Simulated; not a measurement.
# As2Au2Ca2, PBE0: a self-consistent calculation at fixed positions

Program: an electronic-structure code (development build), plane waves with its own PAW datasets. The cell is a known structure type with other elements put in, at an estimated volume. It was generated, and needn't be a real material.

## Input

Lengths are in Å, energies in eV and positions fractional. Keys for the starting density, mixing and convergence are left out.

```yaml
crystal:
  lattice:
    - [4.348229, 0.0, 0.0]
    - [-2.174114, 3.765679, 0.0]
    - [0.0, 0.0, 8.061381]
  atoms:
    - { symbol: As, position: [0.3333, 0.6667, 0.75] }
    - { symbol: As, position: [0.6666, 0.3333, 0.25] }
    - { symbol: Au, position: [0.3333, 0.6667, 0.25] }
    - { symbol: Au, position: [0.6666, 0.3333, 0.75] }
    - { symbol: Ca, position: [0.0, 0.0, 0.0] }
    - { symbol: Ca, position: [0.0, 0.0, 0.5] }
kpoints:
  mp_grid: { grid: [3, 3, 2], shift: [0, 0, 0] }
magnetization:
  spin_polarized: false
scf:
  occupations: { method: fermi_dirac }
hamiltonian:
  pseudopotentials: { kind: paw }
  xc: pbe0
basis:
  ecutwfc: 420
```

## Result

The hybrid ran on the mesh above. Its free energy and density were then corrected to a 5×5×3 mesh, by adding the change that a PBE run showed between the two meshes.

- Free energy: -39654.3355 eV per cell, -6609.0559 eV per atom (its zero depends on the PAW datasets)
- Valence electrons: 88
- k-points at the start of the run: 8
- Spin: not polarised

Electrons near each atom are the smooth valence density's integral over a sphere (radii in Å: As 1.40, Au 1.40, Ca 1.40). The spheres may overlap, only waves up to 11 Å⁻¹ are summed, and the values aren't ionic charges.

| Atom | Electrons |
|---|---|
| As 1 | 14.31 |
| As 2 | 14.31 |
| Au 3 | 18.07 |
| Au 4 | 18.07 |
| Ca 5 | 8.38 |
| Ca 6 | 8.38 |

Long-wave Fourier components of the smooth valence density, as its integral over the cell times exp(-iG·r), in electrons:

| h k l | d, Å | Re | Im |
|---|---|---|---|
| 0 0 2 | 4.031 | -38.7 | 0.00 |
| 0 1 0 | 3.766 | -12.2 | 0.00 |
| 1 -1 0 | 3.766 | -12.3 | -0.01 |
| 1 0 0 | 3.766 | -12.3 | -0.01 |
| 0 1 1 | 3.412 | 3.59 | 0.00 |
| 0 1 -1 | 3.412 | -3.59 | 0.00 |
| 1 -1 1 | 3.412 | 3.59 | 0.00 |
| 1 -1 -1 | 3.412 | -3.59 | 0.00 |
| 1 0 1 | 3.412 | -3.59 | 0.00 |
| 1 0 -1 | 3.412 | 3.59 | 0.00 |
| 0 1 2 | 2.752 | 30.5 | 0.00 |
| 0 1 -2 | 2.752 | 30.5 | 0.00 |
| 1 -1 2 | 2.752 | 30.6 | 0.01 |
| 1 -1 -2 | 2.752 | 30.6 | 0.01 |

This state isn't known to be the ground state.
